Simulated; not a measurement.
# Pd5Se7Ga2, r2SCAN: a self-consistent calculation at fixed positions

Program: an electronic-structure code (development build), plane waves with its own PAW datasets. The cell is a known structure type with other elements put in, at an estimated volume. It was generated, and needn't be a real material.

## Input

Lengths are in Å, energies in eV and positions fractional. Keys for the starting density, mixing and convergence are left out.

```yaml
crystal:
  lattice:
    - [0.0, 5.579935, 0.0]
    - [6.231347, -2.789967, 0.0]
    - [1.24359, 0.0, -8.710696]
  atoms:
    - { symbol: Pd, position: [0.2641, 0.0, 0.5] }
    - { symbol: Pd, position: [0.3998, 0.2876, 0.0737] }
    - { symbol: Pd, position: [0.1122, 0.7124, 0.9263] }
    - { symbol: Pd, position: [0.9795, 0.424, 0.3576] }
    - { symbol: Pd, position: [0.5555, 0.576, 0.6424] }
    - { symbol: Se, position: [0.3564, 0.7052, 0.4393] }
    - { symbol: Se, position: [0.6512, 0.2948, 0.5607] }
    - { symbol: Se, position: [0.5001, 0.0, 0.0] }
    - { symbol: Se, position: [0.1066, 0.155, 0.2894] }
    - { symbol: Se, position: [0.9516, 0.845, 0.7106] }
    - { symbol: Se, position: [0.8043, 0.5544, 0.1398] }
    - { symbol: Se, position: [0.2499, 0.4456, 0.8602] }
    - { symbol: Ga, position: [0.7003, 0.8494, 0.2237] }
    - { symbol: Ga, position: [0.8509, 0.1506, 0.7763] }
kpoints:
  mp_grid: { grid: [4, 3, 2], shift: [0.0, 0.0, 0.0] }
magnetization:
  spin_polarized: false
scf:
  occupations: { method: fermi_dirac }
  lower_state_search: "off"
hamiltonian:
  pseudopotentials: { kind: paw }
  xc: r2scan
basis:
  ecutwfc: 500
```

## Result

- Free energy: -80859.4218 eV per cell, -5775.6730 eV per atom (its zero depends on the PAW datasets)
- Energy extrapolated to zero smearing: -80859.2857 eV per cell
- Valence electrons: 228
- k-points at the start of the run: 14
- Spin: not polarised

Electrons near each atom are the smooth valence density's integral over a sphere (radii in Å: Pd 1.40, Se 1.40, Ga 1.40). The spheres may overlap, only waves up to 11 Å⁻¹ are summed, and the values aren't ionic charges.

| Atom | Electrons |
|---|---|
| Pd 1 | 17.55 |
| Pd 2 | 17.56 |
| Pd 3 | 17.56 |
| Pd 4 | 17.55 |
| Pd 5 | 17.55 |
| Se 6 | 15.30 |
| Se 7 | 15.30 |
| Se 8 | 15.18 |
| Se 9 | 15.35 |
| Se 10 | 15.35 |
| Se 11 | 15.30 |
| Se 12 | 15.30 |
| Ga 13 | 11.97 |
| Ga 14 | 11.97 |

Long-wave Fourier components of the smooth valence density, as its integral over the cell times exp(-iG·r), in electrons:

| h k l | d, Å | Re | Im |
|---|---|---|---|
| 0 0 1 | 8.711 | -4.86 | 0.00 |
| 0 1 0 | 6.169 | -10.9 | 0.00 |
| 0 1 1 | 5.408 | -13.9 | 0.00 |
| 1 0 0 | 5.084 | 0.13 | -12.2 |
| 1 -1 0 | 5.084 | 0.12 | -12.2 |
| 0 1 -1 | 4.729 | 9.23 | 0.00 |
| 1 -1 -1 | 4.507 | -0.97 | -5.94 |
| 1 0 1 | 4.507 | -0.97 | -5.95 |
| 0 0 2 | 4.355 | 9.65 | 0.00 |
| 1 0 -1 | 4.284 | -0.18 | 0.66 |
| 1 -1 1 | 4.284 | -0.18 | 0.66 |
| 0 1 2 | 3.821 | 1.15 | 0.00 |
| 1 0 2 | 3.407 | -0.63 | 2.00 |
| 1 -1 -2 | 3.407 | -0.63 | 2.00 |

This state isn't known to be the ground state.
